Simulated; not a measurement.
# HgNd, a composed functional: a self-consistent calculation at fixed positions

Program: an electronic-structure code (development build), plane waves with its own PAW datasets. The cell matches entry 1523853 of the Crystallography Open Database, at 0.996 times its volume per atom.

## Input

Lengths are in Å, energies in eV and positions fractional. Keys for the starting density, mixing and convergence are left out.

```yaml
crystal:
  lattice:
    - [3.77383138, 0.0, 0.0]
    - [0.0, 3.77383138, 0.0]
    - [0.0, 0.0, 3.77383138]
  atoms:
    - { symbol: Hg, position: [0.0, 0.0, 0.0] }
    - { symbol: Nd, position: [0.5, 0.5, 0.5] }
kpoints:
  mp_grid: { grid: [5, 5, 5], shift: [0.0, 0.0, 0.0] }
magnetization:
  spin_polarized: false
scf:
  occupations: { method: methfessel_paxton, width: 0.0951 }
  lower_state_search: "off"
hamiltonian:
  pseudopotentials: { kind: paw }
  xc: { exchange: { pbe: 0.3, rpw86: 0.7 }, correlation: lyp }
basis:
  ecutwfc: 420
```

## Result

- Free energy: -21220.7678 eV per cell, -10610.3839 eV per atom (its zero depends on the PAW datasets)
- Energy extrapolated to zero smearing: -21220.7587 eV per cell
- Valence electrons: 34
- k-points at the start of the run: 10
- Spin: not polarised

Electrons near each atom are the smooth valence density's integral over a sphere (radii in Å: Hg 1.40, Nd 1.40). The spheres may overlap, only waves up to 11 Å⁻¹ are summed, and the values aren't ionic charges.

| Atom | Electrons |
|---|---|
| Hg 1 | 18.74 |
| Nd 2 | 11.56 |

Long-wave Fourier components of the smooth valence density, as its integral over the cell times exp(-iG·r), in electrons:

| h k l | d, Å | Re | Im |
|---|---|---|---|
| 0 0 1 | 3.774 | 6.38 | 0.00 |
| 0 1 0 | 3.774 | 6.38 | 0.00 |
| 1 0 0 | 3.774 | 6.38 | 0.00 |
| 0 1 1 | 2.668 | 16.8 | 0.00 |
| 0 1 -1 | 2.668 | 16.8 | 0.00 |
| 1 0 1 | 2.668 | 16.8 | 0.00 |
| 1 0 -1 | 2.668 | 16.8 | 0.00 |
| 1 1 0 | 2.668 | 16.8 | 0.00 |
| 1 -1 0 | 2.668 | 16.8 | 0.00 |
| 1 1 1 | 2.179 | 4.68 | 0.00 |
| 1 1 -1 | 2.179 | 4.68 | 0.00 |
| 1 -1 1 | 2.179 | 4.68 | 0.00 |
| 1 -1 -1 | 2.179 | 4.68 | 0.00 |
| 0 0 2 | 1.887 | 9.62 | 0.00 |

A later search on this cell and these settings reached a state 35 meV per atom lower, so the state above isn't the ground state.
